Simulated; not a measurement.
# Sr2O6NH3, PBEsol: a self-consistent calculation at fixed positions

Program: an electronic-structure code (development build), plane waves with its own PAW datasets. The cell is a slab in vacuum. It was generated, and needn't be a real material.

## Input

Lengths are in Å, energies in eV and positions fractional. Keys for the starting density, mixing and convergence are left out.

```yaml
crystal:
  lattice:
    - [6.817037, 0.0, 0.0]
    - [-3.51477, 6.793202, 0.0]
    - [0.0, 0.0, 16.77677206]
  atoms:
    - { symbol: Sr, position: [0.691059, 0.406008, 0.45134569] }
    - { symbol: Sr, position: [0.451803, 0.922965, 0.57727903] }
    - { symbol: O, position: [0.266216, 0.155279, 0.51773966] }
    - { symbol: O, position: [0.90307, 0.02743, 0.55198981] }
    - { symbol: O, position: [0.053883, 0.305394, 0.47913225] }
    - { symbol: "N", position: [0.073814, 0.158779, 0.51557149] }
    - { symbol: O, position: [0.065674, 0.691534, 0.50773889] }
    - { symbol: O, position: [0.561069, 0.029501, 0.42272097] }
    - { symbol: O, position: [0.542743, 0.636243, 0.52385885] }
    - { symbol: H, position: [0.055757, 0.806399, 0.47916269] }
    - { symbol: H, position: [0.70443, 0.020074, 0.42390067] }
    - { symbol: H, position: [0.407546, 0.524296, 0.55140567] }
kpoints:
  mp_grid: { grid: [3, 3, 1], shift: [0.5, 0.0, 0.0] }
magnetization:
  spin_polarized: false
scf:
  occupations: { method: fermi_dirac }
hamiltonian:
  pseudopotentials: { kind: paw }
  xc: pbesol
basis:
  ecutwfc: 420
efield:
  axis: 3
  dipole_correction: true
  amplitude: 0.239
```

## Result

- Free energy: -10773.3637 eV per cell, -897.7803 eV per atom (its zero depends on the PAW datasets)
- Energy extrapolated to zero smearing: -10773.3626 eV per cell
- Valence electrons: 64
- k-points at the start of the run: 5
- Spin: not polarised

Electrons near each atom are the smooth valence density's integral over a sphere (radii in Å: Sr 1.40, O 0.95, N 1.02, H 0.66). The spheres may overlap, only waves up to 11 Å⁻¹ are summed, and the values aren't ionic charges.

| Atom | Electrons |
|---|---|
| Sr 1 | 7.93 |
| Sr 2 | 7.93 |
| O 3 | 5.81 |
| O 4 | 5.85 |
| O 5 | 5.75 |
| N 6 | 6.10 |
| O 7 | 5.68 |
| O 8 | 5.69 |
| O 9 | 5.67 |
| H 10 | 0.92 |
| H 11 | 0.95 |
| H 12 | 0.91 |

Long-wave Fourier components of the smooth valence density, as its integral over the cell times exp(-iG·r), in electrons:

| h k l | d, Å | Re | Im |
|---|---|---|---|
| 0 0 1 | 16.777 | -60.2 | 1.80 |
| 0 0 2 | 8.388 | 49.8 | -3.28 |
| 0 1 0 | 6.793 | 9.79 | -5.55 |
| 0 1 1 | 6.297 | -12.1 | 9.00 |
| 0 1 -1 | 6.297 | -4.18 | 1.94 |
| 1 -1 0 | 6.131 | -2.06 | 2.86 |
| 1 0 0 | 6.055 | -2.78 | 0.07 |
| 1 -1 1 | 5.758 | -2.01 | 0.47 |
| 1 -1 -1 | 5.758 | 3.38 | -5.52 |
| 1 0 1 | 5.695 | 5.11 | 1.00 |
| 1 0 -1 | 5.695 | -2.50 | -0.05 |
| 0 0 3 | 5.592 | -36.0 | 4.28 |
| 0 1 2 | 5.279 | 10.8 | -11.6 |
| 0 1 -2 | 5.279 | -3.04 | 1.16 |

This state isn't known to be the ground state.
